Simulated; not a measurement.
# Pt4Si4Tm2, PBE: a self-consistent calculation at fixed positions

Program: an electronic-structure code (development build), plane waves with its own PAW datasets. The cell is disordered. It was generated, and needn't be a real material.

## Input

Lengths are in Å, energies in eV and positions fractional. Keys for the starting density, mixing and convergence are left out.

```yaml
crystal:
  lattice:
    - [5.884825, 1.034094, -0.113948]
    - [-0.090338, 5.926787, 0.061135]
    - [-0.428192, -0.09585, 5.442079]
  atoms:
    - { symbol: Pt, position: [0.799035, 0.540825, 0.689402] }
    - { symbol: Pt, position: [0.300704, 0.187519, 0.151687] }
    - { symbol: Pt, position: [0.553981, 0.836807, 0.391249] }
    - { symbol: Pt, position: [0.295219, 0.084923, 0.684502] }
    - { symbol: Si, position: [0.586886, 0.25521, 0.495834] }
    - { symbol: Si, position: [0.886313, 0.92956, 0.666069] }
    - { symbol: Si, position: [0.584602, 0.822664, 0.949442] }
    - { symbol: Si, position: [0.100741, 0.904846, 0.332636] }
    - { symbol: Tm, position: [0.779551, 0.211672, 0.061809], spin: 2.0 }
    - { symbol: Tm, position: [0.276616, 0.585614, 0.696422], spin: 2.0 }
kpoints:
  mp_grid: { grid: [3, 3, 4], shift: [0.0, 0.5, 0.0] }
magnetization:
  spin_polarized: true
scf:
  occupations: { method: fermi_dirac }
hamiltonian:
  pseudopotentials: { kind: paw }
  xc: pbe
basis:
  ecutwfc: 420
```

## Result

- Free energy: -78461.3141 eV per cell, -7846.1314 eV per atom (its zero depends on the PAW datasets)
- Energy extrapolated to zero smearing: -78461.0134 eV per cell
- Valence electrons: 134
- k-points at the start of the run: 19
- Spin: collinear
- Total spin moment of the cell: about 1.4 μB

Electrons near each atom are the smooth valence density's integral over a sphere (radii in Å: Pt 1.40, Si 1.40, Tm 1.40). The spheres may overlap, only waves up to 11 Å⁻¹ are summed, and the values aren't ionic charges. The spin moments are the program's own, from other spheres that don't overlap.

| Atom | Electrons | Spin moment, μB |
|---|---|---|
| Pt 1 | 17.20 | 0.00 |
| Pt 2 | 17.11 | 0.00 |
| Pt 3 | 17.27 | 0.00 |
| Pt 4 | 17.23 | 0.00 |
| Si 5 | 3.75 | 0.00 |
| Si 6 | 3.74 | 0.00 |
| Si 7 | 3.59 | -0.01 |
| Si 8 | 3.58 | 0.00 |
| Tm 9 | 21.02 | 1.38 |
| Tm 10 | 21.05 | 0.00 |

Long-wave Fourier components of the smooth valence density, as its integral over the cell times exp(-iG·r), in electrons:

| h k l | d, Å | Re | Im |
|---|---|---|---|
| 1 0 0 | 5.872 | -19.3 | -6.69 |
| 0 1 0 | 5.853 | 5.91 | -11.8 |
| 0 0 1 | 5.433 | -5.72 | 18.1 |
| 1 1 0 | 4.518 | -9.51 | -13.6 |
| 1 0 -1 | 4.202 | -3.45 | 4.73 |
| 0 1 1 | 4.001 | -9.36 | -57.3 |
| 0 1 -1 | 3.963 | 21.6 | -5.38 |
| 1 -1 0 | 3.852 | -11.2 | 1.52 |
| 1 0 1 | 3.803 | 23.2 | 18.5 |
| 1 1 -1 | 3.598 | 16.4 | 2.10 |
| 1 1 1 | 3.361 | 13.9 | 10.9 |
| 1 -1 -1 | 3.255 | -14.4 | 2.55 |
| 1 -1 1 | 3.041 | 2.08 | -3.33 |
| 2 0 0 | 2.936 | -45.6 | 20.6 |

A later search on this cell and these settings reached a state 23 meV per atom lower, so the state above isn't the ground state. An open f shell has many self-consistent states, and a run often ends in a higher one.
